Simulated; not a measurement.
# F6YCs2Na, PBEsol: a self-consistent calculation at fixed positions

Program: an electronic-structure code (development build), plane waves with its own PAW datasets. The cell is strained, with displaced atoms. It was generated, and needn't be a real material.

## Input

Lengths are in Å, energies in eV and positions fractional. Keys for the starting density, mixing and convergence are left out.

```yaml
crystal:
  lattice:
    - [-0.016712, 4.443738, 4.656567]
    - [4.357328, 0.022141, 4.617713]
    - [4.378622, 4.426179, 0.000847]
  atoms:
    - { symbol: F, position: [0.769872, 0.267414, 0.247864] }
    - { symbol: F, position: [0.255464, 0.783619, 0.199713] }
    - { symbol: F, position: [0.245583, 0.735673, 0.755539] }
    - { symbol: F, position: [0.744345, 0.254684, 0.752047] }
    - { symbol: F, position: [0.277448, 0.267473, 0.7323] }
    - { symbol: F, position: [0.752145, 0.728494, 0.294169] }
    - { symbol: "Y", position: [0.005244, 0.004254, 0.998932] }
    - { symbol: Cs, position: [0.217876, 0.241651, 0.272316] }
    - { symbol: Cs, position: [0.760471, 0.745731, 0.761511] }
    - { symbol: Na, position: [0.521418, 0.464403, 0.494526] }
kpoints:
  mp_grid: { grid: [4, 4, 4], shift: [0.0, 0.0, 0.0] }
magnetization:
  spin_polarized: false
scf:
  occupations: { method: cold, width: 0.0148 }
  lower_state_search: "off"
hamiltonian:
  pseudopotentials: { kind: paw }
  xc: pbesol
total_charge: 2
basis:
  ecutwfc: 420
```

## Result

- Free energy: -21264.8593 eV per cell, -2126.4859 eV per atom (its zero depends on the PAW datasets)
- Energy extrapolated to zero smearing: -21264.8590 eV per cell
- Valence electrons: 78
- k-points at the start of the run: 36
- Spin: not polarised

Electrons near each atom are the smooth valence density's integral over a sphere (radii in Å: F 0.96, Y 1.40, Cs 1.40, Na 1.40). The spheres may overlap, only waves up to 11 Å⁻¹ are summed, and the values aren't ionic charges.

| Atom | Electrons |
|---|---|
| F 1 | 6.60 |
| F 2 | 6.64 |
| F 3 | 6.54 |
| F 4 | 6.56 |
| F 5 | 6.52 |
| F 6 | 6.50 |
| Y 7 | 8.87 |
| Cs 8 | 6.57 |
| Cs 9 | 6.58 |
| Na 10 | 8.74 |

Long-wave Fourier components of the smooth valence density, as its integral over the cell times exp(-iG·r), in electrons:

| h k l | d, Å | Re | Im |
|---|---|---|---|
| 1 0 0 | 5.194 | 1.20 | 0.94 |
| 1 1 1 | 5.169 | -2.83 | -1.27 |
| 0 0 1 | 5.168 | -0.43 | 0.33 |
| 0 1 0 | 5.136 | -1.35 | -2.09 |
| 1 1 0 | 4.636 | 17.1 | -2.17 |
| 1 0 1 | 4.424 | 16.9 | -5.42 |
| 0 1 1 | 4.376 | 16.7 | 2.24 |
| 2 1 1 | 3.215 | 7.83 | 1.06 |
| 1 0 -1 | 3.196 | 7.83 | -1.36 |
| 0 1 -1 | 3.187 | 8.99 | 4.01 |
| 1 2 1 | 3.169 | 7.90 | 3.69 |
| 1 1 2 | 3.113 | 7.31 | -3.65 |
| 1 -1 0 | 3.109 | 6.98 | -4.34 |
| 2 1 0 | 2.781 | 0.80 | -0.95 |

This state isn't known to be the ground state.
